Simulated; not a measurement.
# Te3HoMn4, a composed functional: a self-consistent calculation at fixed positions

Program: an electronic-structure code (development build), plane waves with its own PAW datasets. The cell is a crystal's, with a point defect. It was generated, and needn't be a real material.

## Input

Lengths are in Å, energies in eV and positions fractional. Keys for the starting density, mixing and convergence are left out.

```yaml
crystal:
  lattice:
    - [6.378716, 3.498003, 0.033903]
    - [-2.148366, 3.536328, -0.038311]
    - [4.322165, -0.057141, 6.613067]
  atoms:
    - { symbol: Te, position: [0.036319, 0.615335, 0.268733] }
    - { symbol: Te, position: [0.563329, 0.133102, 0.213991] }
    - { symbol: Te, position: [0.4259, 0.883294, 0.716416] }
    - { symbol: Ho, position: [0.961714, 0.361552, 0.722364] }
    - { symbol: Mn, position: [0.01989, 0.008608, 0.998953] }
    - { symbol: Mn, position: [0.527777, 0.550221, 0.005845] }
    - { symbol: Mn, position: [0.26194, 0.801901, 0.508353] }
    - { symbol: Mn, position: [0.747649, 0.271374, 0.488361] }
kpoints:
  mp_grid: { grid: [3, 5, 3], shift: [0.0, 0.5, 0.5] }
magnetization:
  spin_polarized: false
scf:
  occupations: { method: cold, width: 0.1555 }
  lower_state_search: "off"
hamiltonian:
  pseudopotentials: { kind: paw }
  xc:
    exchange: { pbe: { weight: 1.0, kappa: 0.686, mu: 0.1214 } }
    correlation: pbesol
basis:
  ecutwfc: 420
```

## Result

- Free energy: -47358.6999 eV per cell, -5919.8375 eV per atom (its zero depends on the PAW datasets)
- Energy extrapolated to zero smearing: -47358.7010 eV per cell
- Valence electrons: 129
- k-points at the start of the run: 23
- Spin: not polarised

Electrons near each atom are the smooth valence density's integral over a sphere (radii in Å: Te 1.40, Ho 1.40, Mn 1.40). The spheres may overlap, only waves up to 11 Å⁻¹ are summed, and the values aren't ionic charges.

| Atom | Electrons |
|---|---|
| Te 1 | 14.02 |
| Te 2 | 14.06 |
| Te 3 | 14.13 |
| Ho 4 | 18.99 |
| Mn 5 | 14.13 |
| Mn 6 | 14.13 |
| Mn 7 | 14.36 |
| Mn 8 | 14.13 |

Long-wave Fourier components of the smooth valence density, as its integral over the cell times exp(-iG·r), in electrons:

| h k l | d, Å | Re | Im |
|---|---|---|---|
| 0 0 1 | 6.576 | -4.65 | 3.93 |
| 1 0 1 | 6.385 | 2.04 | 8.07 |
| 1 0 0 | 6.337 | 5.30 | 1.15 |
| 0 1 -1 | 3.964 | -1.30 | 1.15 |
| 0 1 0 | 3.922 | 0.19 | -2.80 |
| 1 0 2 | 3.769 | -8.49 | 7.26 |
| 1 0 -1 | 3.739 | -7.47 | -2.62 |
| 1 -1 1 | 3.663 | 27.6 | -0.63 |
| 2 0 1 | 3.634 | 13.7 | -10.0 |
| 1 1 0 | 3.526 | 22.7 | -17.9 |
| 0 0 2 | 3.288 | 1.96 | -11.4 |
| 1 -1 2 | 3.229 | 39.8 | 3.31 |
| 2 0 2 | 3.192 | -29.3 | -16.5 |
| 1 -1 0 | 3.172 | -37.9 | -1.58 |

This state isn't known to be the ground state.
